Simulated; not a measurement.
# Te4Tm4, PBE +U: a self-consistent calculation at fixed positions

Program: an electronic-structure code (development build), plane waves with its own PAW datasets. The cell is strained, with displaced atoms. It was generated, and needn't be a real material.

## Input

Lengths are in Å, energies in eV and positions fractional. Keys for the starting density, mixing and convergence are left out.

```yaml
crystal:
  lattice:
    - [-3.257799, -0.010138, 3.271392]
    - [3.238664, -6.54014, 3.272533]
    - [3.250398, 6.531598, 3.243715]
  atoms:
    - { symbol: Te, position: [0.007765, 0.003777, 0.017219] }
    - { symbol: Te, position: [0.976621, 0.47551, 0.484925] }
    - { symbol: Te, position: [0.490377, 0.989198, 0.506844] }
    - { symbol: Te, position: [0.556856, 0.499749, 0.006689] }
    - { symbol: Tm, position: [0.008034, 0.263746, 0.767383] }
    - { symbol: Tm, position: [0.993099, 0.753447, 0.249358] }
    - { symbol: Tm, position: [0.508615, 0.219076, 0.232199] }
    - { symbol: Tm, position: [0.50049, 0.76585, 0.742251] }
kpoints:
  mp_grid: { grid: [4, 3, 3], shift: [0.0, 0.5, 0.5] }
magnetization:
  spin_polarized: true
scf:
  occupations: { method: fermi_dirac }
hamiltonian:
  pseudopotentials: { kind: paw }
  xc: pbe
  hubbard:
    projectors: all-electron-ortho-atomic
    sites: [{ species: Tm, l: f, u_eff: 6.82 }]
basis:
  ecutwfc: 420
```

## Result

- Free energy: -79576.5223 eV per cell, -9947.0653 eV per atom (its zero depends on the PAW datasets)
- Energy extrapolated to zero smearing: -79576.5221 eV per cell
- Valence electrons: 156
- k-points at the start of the run: 19
- Spin: collinear
- Total spin moment of the cell: about 4.0 μB

Electrons near each atom are the smooth valence density's integral over a sphere (radii in Å: Te 1.40, Tm 1.40). The spheres may overlap, only waves up to 11 Å⁻¹ are summed, and the values aren't ionic charges. The spin moments are the program's own, from other spheres that don't overlap.

| Atom | Electrons | Spin moment, μB |
|---|---|---|
| Te 1 | 14.26 | -0.01 |
| Te 2 | 14.19 | -0.01 |
| Te 3 | 14.25 | -0.01 |
| Te 4 | 14.22 | -0.01 |
| Tm 5 | 20.83 | 1.00 |
| Tm 6 | 20.83 | 1.01 |
| Tm 7 | 20.87 | 1.01 |
| Tm 8 | 20.80 | 1.00 |

Long-wave Fourier components of the smooth valence density, as the integral over the cell of the density times exp(-iG·r), in electrons:

| h k l | d, Å | Re | Im |
|---|---|---|---|
| 0 1 0 | 7.528 | 4.91 | -1.27 |
| 0 0 1 | 7.515 | 3.67 | -2.98 |
| 0 1 -1 | 6.536 | -0.25 | -1.45 |
| 1 0 0 | 4.617 | 0.65 | 5.87 |
| 0 1 1 | 4.598 | 0.07 | -7.19 |
| 1 1 0 | 3.946 | -7.37 | -9.74 |
| 0 2 -1 | 3.940 | 10.1 | -3.21 |
| 1 0 1 | 3.935 | 4.62 | -0.08 |
| 0 1 -2 | 3.935 | -6.21 | 3.64 |
| 1 0 -1 | 3.932 | -1.18 | 5.13 |
| 1 -1 0 | 3.925 | -6.38 | -3.73 |
| 1 1 -1 | 3.779 | -26.6 | 3.51 |
| 0 2 0 | 3.764 | -24.6 | 5.07 |
| 1 -1 1 | 3.763 | -26.5 | -5.58 |

This state isn't known to be the ground state. An open f shell has many self-consistent states, and a run often ends in a higher one.
